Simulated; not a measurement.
# Zn2Ce2, PBE: a self-consistent calculation at fixed positions

Program: an electronic-structure code (development build), plane waves with its own PAW datasets. The cell matches entry 1524573 of the Crystallography Open Database, at 0.969 times its volume per atom.

## Input

Lengths are in Å, energies in eV and positions fractional. Keys for the starting density, mixing and convergence are left out.

```yaml
crystal:
  lattice:
    - [3.65822286, 0.0, 0.0]
    - [0.0, 7.31644573, 0.0]
    - [0.0, 0.0, 3.65822286]
  atoms:
    - { symbol: Zn, position: [0.5, 0.25, 0.5] }
    - { symbol: Zn, position: [0.5, 0.75, 0.5] }
    - { symbol: Ce, position: [0.0, 0.0, 0.0], spin: 1.0 }
    - { symbol: Ce, position: [0.0, 0.5, 0.0], spin: -1.0 }
kpoints:
  mp_grid: { grid: [5, 3, 5], shift: [0.5, 0.5, 0.5] }
magnetization:
  spin_polarized: true
scf:
  occupations: { method: fermi_dirac }
hamiltonian:
  pseudopotentials: { kind: paw }
  xc: pbe
basis:
  ecutwfc: 420
```

## Result

- Free energy: -19790.1798 eV per cell, -4947.5449 eV per atom (its zero depends on the PAW datasets)
- Energy extrapolated to zero smearing: -19789.9663 eV per cell
- Valence electrons: 48
- k-points at the start of the run: 12
- Spin: collinear
- Total spin moment of the cell: about 0.0 μB

Electrons near each atom are the smooth valence density's integral over a sphere (radii in Å: Zn 1.40, Ce 1.40). The spheres may overlap, only waves up to 11 Å⁻¹ are summed, and the values aren't ionic charges. The spin moments are the program's own, from other spheres that don't overlap.

| Atom | Electrons | Spin moment, μB |
|---|---|---|
| Zn 1 | 11.29 | 0.00 |
| Zn 2 | 11.29 | 0.00 |
| Ce 3 | 9.32 | 0.74 |
| Ce 4 | 9.32 | -0.74 |

Long-wave Fourier components of the smooth valence density, as its integral over the cell times exp(-iG·r), in electrons:

| h k l | d, Å | Re | Im |
|---|---|---|---|
| 0 2 0 | 3.658 | -6.54 | 0.00 |
| 0 0 1 | 3.658 | -6.55 | 0.00 |
| 1 0 0 | 3.658 | -6.55 | 0.00 |
| 0 2 1 | 2.587 | 22.2 | 0.00 |
| 0 2 -1 | 2.587 | 22.2 | 0.00 |
| 1 2 0 | 2.587 | 22.2 | 0.00 |
| 1 -2 0 | 2.587 | 22.2 | 0.00 |
| 1 0 1 | 2.587 | 22.2 | 0.00 |
| 1 0 -1 | 2.587 | 22.2 | 0.00 |
| 1 2 1 | 2.112 | -9.21 | 0.00 |
| 1 2 -1 | 2.112 | -9.21 | 0.00 |
| 1 -2 1 | 2.112 | -9.21 | 0.00 |
| 1 -2 -1 | 2.112 | -9.21 | 0.00 |
| 0 4 0 | 1.829 | 13.7 | 0.00 |

This state isn't known to be the ground state. An open f shell has many self-consistent states, and a run often ends in a higher one.
